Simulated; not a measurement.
# AgEr, PBE: a self-consistent calculation at fixed positions

Program: an electronic-structure code (development build), plane waves with its own PAW datasets. The cell is a known structure type with other elements put in, then strained and with its atoms displaced. It was generated, and needn't be a real material.

## Input

Lengths are in Å, energies in eV and positions fractional. Keys for the starting density, mixing and convergence are left out.

```yaml
crystal:
  lattice:
    - [3.605886, 0.027901, 0.049042]
    - [0.027901, 3.553051, 0.029736]
    - [0.049042, 0.029736, 3.565743]
  atoms:
    - { symbol: Ag, position: [0.995015, 0.910319, 0.954134] }
    - { symbol: Er, position: [0.443076, 0.502867, 0.52996] }
kpoints:
  mp_grid: { grid: [5, 5, 5], shift: [0.5, 0.5, 0.0] }
magnetization:
  spin_polarized: false
scf:
  occupations: { method: fermi_dirac }
  lower_state_search: "off"
hamiltonian:
  pseudopotentials: { kind: paw }
  xc: pbe
basis:
  ecutwfc: 420
```

## Result

- Free energy: -19676.9148 eV per cell, -9838.4574 eV per atom (its zero depends on the PAW datasets)
- Energy extrapolated to zero smearing: -19676.6387 eV per cell
- Valence electrons: 41
- k-points at the start of the run: 63
- Spin: not polarised

Electrons near each atom are the smooth valence density's integral over a sphere (radii in Å: Ag 1.40, Er 1.40). The spheres may overlap, only waves up to 11 Å⁻¹ are summed, and the values aren't ionic charges.

| Atom | Electrons |
|---|---|
| Ag 1 | 18.19 |
| Er 2 | 20.09 |

Long-wave Fourier components of the smooth valence density, as its integral over the cell times exp(-iG·r), in electrons:

| h k l | d, Å | Re | Im |
|---|---|---|---|
| 1 0 0 | 3.605 | -0.94 | -5.23 |
| 0 0 1 | 3.564 | -2.26 | 7.04 |
| 0 1 0 | 3.552 | -4.14 | 7.84 |
| 1 0 1 | 2.570 | 23.4 | 5.67 |
| 1 1 0 | 2.550 | 21.3 | 10.5 |
| 0 1 1 | 2.537 | 19.8 | 5.58 |
| 1 -1 0 | 2.511 | 21.2 | -0.80 |
| 1 0 -1 | 2.501 | 21.3 | 3.88 |
| 0 1 -1 | 2.496 | 22.9 | 5.09 |
| 1 1 1 | 2.105 | -5.22 | 5.19 |
| 1 -1 1 | 2.060 | -2.17 | -4.08 |
| 1 -1 -1 | 2.046 | -3.20 | -11.9 |
| 1 1 -1 | 2.044 | -1.04 | -2.78 |
| 2 0 0 | 1.802 | 13.9 | 6.33 |

This state isn't known to be the ground state.
